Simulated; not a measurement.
# CoYbC2, PBE: a self-consistent calculation at fixed positions

Program: an electronic-structure code (development build), plane waves with its own PAW datasets. The cell is a known structure type with other elements put in, at an estimated volume. It was generated, and needn't be a real material.

## Input

Lengths are in Å, energies in eV and positions fractional. Keys for the starting density, mixing and convergence are left out.

```yaml
crystal:
  lattice:
    - [-3.46324603, 0.0, 0.0]
    - [0.0, -2.20058413, 2.95013623]
    - [0.0, 2.20058413, 2.95013623]
  atoms:
    - { symbol: Co, position: [0.5, 0.612, 0.612], spin: 3, spin_axis: [1.0, 0.0, 0.0] }
    - { symbol: Yb, position: [0.0, 0.0, 0.0], spin: 1, spin_axis: [1.0, 0.0, 0.0] }
    - { symbol: C, position: [0.5, 0.149, 0.455] }
    - { symbol: C, position: [0.5, 0.455, 0.149] }
kpoints:
  mp_grid: { grid: [5, 5, 5], shift: [0.0, 0.0, 0.0] }
magnetization:
  noncollinear: true
  spin_orbit: false
  spin_spiral: { q: [0.0, 0.0, 0.0] }
scf:
  occupations: { method: methfessel_paxton, width: 0.0156 }
hamiltonian:
  pseudopotentials: { kind: paw }
  xc: pbe
basis:
  ecutwfc: 420
```

## Result

- Free energy: -19423.7385 eV per cell, -4855.9346 eV per atom (its zero depends on the PAW datasets)
- Energy extrapolated to zero smearing: -19423.7385 eV per cell
- Valence electrons: 49
- k-points at the start of the run: 27
- Spin: spinor wavefunctions

Electrons near each atom are the smooth valence density's integral over a sphere (radii in Å: Co 1.39, Yb 1.40, C 1.06). The spheres may overlap, only waves up to 11 Å⁻¹ are summed, and the values aren't ionic charges. The spin moments are the program's own, under a smooth weight round each atom that overlaps its neighbours', so an atom can show some of a neighbour's spin and they needn't add up to the total. Each is in the spiral's frame at its atom.

| Atom | Electrons | Spin moment (x, y, z), μB |
|---|---|---|
| Co 1 | 17.75 | -0.01, 0.00, 0.00 |
| Yb 2 | 22.21 | -0.01, 0.00, 0.00 |
| C 3 | 4.37 | 0.00, 0.00, 0.00 |
| C 4 | 4.37 | 0.00, 0.00, 0.00 |

Long-wave Fourier components of the smooth valence density, as its integral over the cell times exp(-iG·r), in electrons:

| h k l | d, Å | Re | Im |
|---|---|---|---|
| 0 0 1 | 3.528 | 6.60 | 5.91 |
| 0 1 0 | 3.528 | 6.60 | 5.91 |
| 1 0 0 | 3.463 | -1.09 | 0.00 |
| 0 1 1 | 2.950 | 14.6 | -9.59 |
| 1 0 1 | 2.471 | 23.6 | -5.28 |
| 1 0 -1 | 2.471 | 23.6 | 5.28 |
| 1 1 0 | 2.471 | 23.6 | -5.28 |
| 1 -1 0 | 2.471 | 23.6 | 5.28 |
| 1 1 1 | 2.246 | 14.1 | 8.44 |
| 1 -1 -1 | 2.246 | 14.1 | -8.44 |
| 0 1 -1 | 2.201 | 22.3 | 0.00 |
| 1 1 -1 | 1.857 | 2.73 | 0.00 |
| 1 -1 1 | 1.857 | 2.73 | 0.00 |
| 0 1 2 | 1.796 | 15.8 | 8.00 |

This state isn't known to be the ground state.
